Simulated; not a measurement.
# RhLiO2, PBE: a self-consistent calculation at fixed positions

Program: an electronic-structure code (development build), plane waves with its own PAW datasets. The cell is disordered. It was generated, and needn't be a real material.

## Input

Lengths are in Å, energies in eV and positions fractional. Keys for the starting density, mixing and convergence are left out.

```yaml
crystal:
  lattice:
    - [3.896729, 0.45974, -0.102081]
    - [0.322471, 3.513421, 0.506677]
    - [0.689588, 0.377265, 3.197244]
  atoms:
    - { symbol: Rh, position: [0.721816, 0.827666, 0.97316] }
    - { symbol: Li, position: [0.156712, 0.466349, 0.457946] }
    - { symbol: O, position: [0.459685, 0.403493, 0.89453] }
    - { symbol: O, position: [0.695096, 0.237585, 0.364566] }
kpoints:
  mp_grid: { grid: [5, 5, 6], shift: [0.0, 0.0, 0.0] }
magnetization:
  spin_polarized: false
scf:
  occupations: { method: gaussian, width: 0.0428 }
  lower_state_search: "off"
hamiltonian:
  pseudopotentials: { kind: paw }
  xc: pbe
basis:
  ecutwfc: 420
```

## Result

- Free energy: -7737.6310 eV per cell, -1934.4078 eV per atom (its zero depends on the PAW datasets)
- Energy extrapolated to zero smearing: -7737.6292 eV per cell
- Valence electrons: 32
- k-points at the start of the run: 76
- Spin: not polarised

Electrons near each atom are the smooth valence density's integral over a sphere (radii in Å: Rh 1.40, Li 1.40, O 0.95). The spheres may overlap, only waves up to 11 Å⁻¹ are summed, and the values aren't ionic charges.

| Atom | Electrons |
|---|---|
| Rh 1 | 16.27 |
| Li 2 | 3.37 |
| O 3 | 5.57 |
| O 4 | 5.54 |

Long-wave Fourier components of the smooth valence density, as the integral over the cell of the density times exp(-iG·r), in electrons:

| h k l | d, Å | Re | Im |
|---|---|---|---|
| 1 0 0 | 3.801 | -7.44 | 13.9 |
| 0 1 0 | 3.389 | 0.02 | 2.61 |
| 0 0 1 | 3.134 | 9.60 | 0.74 |
| 1 1 0 | 2.754 | -4.30 | 9.15 |
| 0 1 1 | 2.638 | 0.12 | 8.40 |
| 1 0 1 | 2.619 | -3.19 | 5.32 |
| 1 1 1 | 2.475 | -8.30 | 0.62 |
| 1 -1 0 | 2.352 | 5.98 | 4.55 |
| 1 0 -1 | 2.257 | -5.35 | 7.71 |
| 0 1 -1 | 2.067 | 5.00 | 7.99 |
| 1 -1 -1 | 1.952 | 9.68 | -2.35 |
| 2 0 0 | 1.900 | -5.89 | -3.74 |
| 1 -1 1 | 1.818 | 8.31 | 6.32 |
| 1 1 -1 | 1.814 | -4.17 | 2.90 |

This state isn't known to be the ground state.
